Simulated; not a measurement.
# PdTe2, PBEsol with spin-orbit coupling: a self-consistent calculation at fixed positions

Program: an electronic-structure code (development build), plane waves with its own PAW datasets. The cell is a known structure type with other elements put in, then strained and with its atoms displaced. It was generated, and needn't be a real material.

## Input

Lengths are in Å, energies in eV and positions fractional. Keys for the starting density, mixing and convergence are left out.

```yaml
crystal:
  lattice:
    - [3.416954, 2.113319, 0.019421]
    - [3.430316, -2.135096, 0.078363]
    - [-0.065713, 0.067687, -4.674519]
  atoms:
    - { symbol: Pd, position: [0.02703, 0.953253, 0.980421], spin: 1, spin_axis: [-0.01405, 0.01448, -0.9998] }
    - { symbol: Te, position: [0.659715, 0.723494, 0.724444] }
    - { symbol: Te, position: [0.307378, 0.319504, 0.29749] }
kpoints:
  mp_grid: { grid: [5, 5, 4], shift: [0.0, 0.0, 0.0] }
magnetization:
  noncollinear: true
  spin_orbit: true
scf:
  occupations: { method: fermi_dirac }
hamiltonian:
  pseudopotentials: { kind: paw_fr }
  xc: pbesol
basis:
  ecutwfc: 420
```

## Result

- Free energy: -20717.3585 eV per cell, -6905.7862 eV per atom (its zero depends on the PAW datasets)
- Energy extrapolated to zero smearing: -20717.3362 eV per cell
- Valence electrons: 50
- k-points at the start of the run: 100
- Spin: spinor wavefunctions, with every site's spin moment under 0.01 μB

Electrons near each atom are the smooth valence density's integral over a sphere (radii in Å: Pd 1.40, Te 1.40). The spheres may overlap, only waves up to 11 Å⁻¹ are summed, and the values aren't ionic charges.

| Atom | Electrons |
|---|---|
| Pd 1 | 17.58 |
| Te 2 | 14.26 |
| Te 3 | 14.09 |

Long-wave Fourier components of the smooth valence density, as its integral over the cell times exp(-iG·r), in electrons:

| h k l | d, Å | Re | Im |
|---|---|---|---|
| 0 0 1 | 4.672 | 9.10 | 2.21 |
| 0 1 0 | 3.618 | 6.28 | 4.68 |
| 1 0 0 | 3.600 | 3.42 | -3.21 |
| 1 1 0 | 3.423 | -2.23 | 2.06 |
| 0 1 -1 | 2.916 | 29.3 | 0.75 |
| 1 0 1 | 2.864 | -2.60 | -1.00 |
| 1 0 -1 | 2.839 | 27.7 | -0.27 |
| 0 1 1 | 2.808 | -4.84 | 7.56 |
| 1 1 -1 | 2.799 | 2.02 | -0.31 |
| 1 1 1 | 2.724 | 24.6 | 1.21 |
| 0 0 2 | 2.336 | -4.10 | 4.03 |
| 1 -1 0 | 2.123 | 19.6 | -0.60 |
| 1 2 0 | 2.015 | 17.2 | 1.27 |
| 2 1 0 | 2.005 | 18.6 | 0.48 |

This state isn't known to be the ground state.
